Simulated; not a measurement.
# H8Na2As2, PBEsol: a self-consistent calculation at fixed positions

Program: an electronic-structure code (development build), plane waves with its own PAW datasets. The cell is a known structure type with other elements put in, then strained and with its atoms displaced. It was generated, and needn't be a real material.

## Input

Lengths are in Å, energies in eV and positions fractional. Keys for the starting density, mixing and convergence are left out.

```yaml
crystal:
  lattice:
    - [3.532068, 3.315215, -0.208306]
    - [3.629921, -3.421652, 0.01895]
    - [0.189941, 0.247955, -7.202985]
  atoms:
    - { symbol: H, position: [0.180303, 0.208624, 0.751214] }
    - { symbol: H, position: [0.806171, 0.801439, 0.246606] }
    - { symbol: H, position: [0.202257, 0.174783, 0.250014] }
    - { symbol: H, position: [0.791868, 0.815615, 0.753793] }
    - { symbol: H, position: [0.697981, 0.306265, 0.568489] }
    - { symbol: H, position: [0.301911, 0.710953, 0.057661] }
    - { symbol: H, position: [0.308484, 0.683292, 0.437786] }
    - { symbol: H, position: [0.694031, 0.298568, 0.927998] }
    - { symbol: Na, position: [0.355033, 0.659092, 0.761833] }
    - { symbol: Na, position: [0.638834, 0.363899, 0.250084] }
    - { symbol: As, position: [0.839258, 0.157647, 0.740348] }
    - { symbol: As, position: [0.166105, 0.851005, 0.258905] }
kpoints:
  mp_grid: { grid: [4, 4, 3], shift: [0.0, 0.0, 0.0] }
magnetization:
  spin_polarized: false
scf:
  occupations: { method: fermi_dirac }
  lower_state_search: "off"
hamiltonian:
  pseudopotentials: { kind: paw }
  xc: pbesol
basis:
  ecutwfc: 420
```

## Result

- Free energy: -12697.3381 eV per cell, -1058.1115 eV per atom (its zero depends on the PAW datasets)
- Energy extrapolated to zero smearing: -12697.2786 eV per cell
- Valence electrons: 56
- k-points at the start of the run: 26
- Spin: not polarised

Electrons near each atom are the smooth valence density's integral over a sphere (radii in Å: H 0.66, Na 1.40, As 1.40). The spheres may overlap, only waves up to 11 Å⁻¹ are summed, and the values aren't ionic charges.

| Atom | Electrons |
|---|---|
| H 1 | 0.60 |
| H 2 | 0.58 |
| H 3 | 0.63 |
| H 4 | 0.59 |
| H 5 | 0.62 |
| H 6 | 0.62 |
| H 7 | 0.60 |
| H 8 | 0.64 |
| Na 9 | 8.27 |
| Na 10 | 8.24 |
| As 11 | 14.25 |
| As 12 | 14.17 |

Long-wave Fourier components of the smooth valence density, as its integral over the cell times exp(-iG·r), in electrons:

| h k l | d, Å | Re | Im |
|---|---|---|---|
| 0 0 1 | 7.183 | -0.96 | 0.09 |
| 0 1 0 | 4.979 | 5.11 | 0.38 |
| 1 0 0 | 4.822 | 3.13 | -0.37 |
| 1 0 1 | 4.173 | -11.0 | 0.12 |
| 0 1 -1 | 4.118 | -9.70 | 0.42 |
| 0 1 1 | 4.066 | 7.93 | 0.79 |
| 1 0 -1 | 3.852 | 8.56 | -1.02 |
| 0 0 2 | 3.591 | -37.0 | 1.03 |
| 1 1 0 | 3.576 | 36.7 | -1.77 |
| 1 -1 0 | 3.361 | -11.3 | -0.24 |
| 1 1 1 | 3.273 | -1.73 | 0.03 |
| 1 1 -1 | 3.134 | 0.07 | -0.08 |
| 1 -1 1 | 3.129 | -31.1 | -1.10 |
| 1 0 2 | 3.007 | -0.75 | -0.65 |

This state isn't known to be the ground state.
